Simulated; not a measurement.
# Ca2Cr2O8, r2SCAN: a self-consistent calculation at fixed positions

Program: an electronic-structure code (development build), plane waves with its own PAW datasets. The cell is a slab in vacuum. It was generated, and needn't be a real material.

## Input

Lengths are in Å, energies in eV and positions fractional. Keys for the starting density, mixing and convergence are left out.

```yaml
crystal:
  lattice:
    - [6.172081, 0.0, 0.0]
    - [-1.711294, 5.636167, 0.0]
    - [0.0, 0.0, 20.40899552]
  atoms:
    - { symbol: Ca, position: [0.843412, 0.157384, 0.47049022] }
    - { symbol: Ca, position: [0.23717, 0.751054, 0.53062164] }
    - { symbol: Cr, position: [0.634314, 0.365295, 0.58200998] }
    - { symbol: Cr, position: [0.454335, 0.560751, 0.41648302] }
    - { symbol: O, position: [0.874035, 0.46247, 0.54686152] }
    - { symbol: O, position: [0.986565, 0.993914, 0.56514667] }
    - { symbol: O, position: [0.523828, 0.111498, 0.54710255] }
    - { symbol: O, position: [0.61427, 0.386205, 0.41906017] }
    - { symbol: O, position: [0.207063, 0.438992, 0.45380595] }
    - { symbol: O, position: [0.470901, 0.534319, 0.58351698] }
    - { symbol: O, position: [0.572891, 0.795071, 0.45410028] }
    - { symbol: O, position: [0.0804, 0.907141, 0.43243899] }
kpoints:
  mp_grid: { grid: [3, 3, 1], shift: [0.5, 0.0, 0.0] }
magnetization:
  spin_polarized: false
scf:
  occupations: { method: fermi_dirac }
  lower_state_search: "off"
hamiltonian:
  pseudopotentials: { kind: paw }
  xc: r2scan
efield:
  axis: 3
  dipole_correction: true
basis:
  ecutwfc: 500
```

## Result

- Free energy: -14953.8839 eV per cell, -1246.1570 eV per atom (its zero depends on the PAW datasets)
- Energy extrapolated to zero smearing: -14953.6425 eV per cell
- Valence electrons: 96
- k-points at the start of the run: 5
- Spin: not polarised

Electrons near each atom are the smooth valence density's integral over a sphere (radii in Å: Ca 1.40, Cr 1.40, O 0.95). The spheres may overlap, only waves up to 11 Å⁻¹ are summed, and the values aren't ionic charges.

| Atom | Electrons |
|---|---|
| Ca 1 | 8.48 |
| Ca 2 | 8.43 |
| Cr 3 | 16.24 |
| Cr 4 | 16.12 |
| O 5 | 5.79 |
| O 6 | 5.34 |
| O 7 | 5.75 |
| O 8 | 5.70 |
| O 9 | 5.70 |
| O 10 | 5.72 |
| O 11 | 5.81 |
| O 12 | 5.33 |

Long-wave Fourier components of the smooth valence density, as its integral over the cell times exp(-iG·r), in electrons:

| h k l | d, Å | Re | Im |
|---|---|---|---|
| 0 0 1 | 20.409 | -87.5 | 0.03 |
| 0 0 2 | 10.204 | 64.5 | -0.09 |
| 0 0 3 | 6.803 | -33.4 | 0.19 |
| 1 0 0 | 5.906 | -18.6 | 6.55 |
| 1 0 1 | 5.673 | 10.8 | -4.49 |
| 1 0 -1 | 5.673 | 20.0 | -6.76 |
| 0 1 0 | 5.636 | -18.5 | -3.96 |
| 0 1 1 | 5.433 | 20.4 | 4.51 |
| 0 1 -1 | 5.433 | 10.4 | 2.14 |
| 1 0 2 | 5.112 | 0.68 | 1.25 |
| 1 0 -2 | 5.112 | -14.9 | 5.10 |
| 0 0 4 | 5.102 | 2.32 | -0.33 |
| 0 1 2 | 4.934 | -15.7 | -3.69 |
| 0 1 -2 | 4.934 | 1.18 | 0.38 |

This state isn't known to be the ground state.
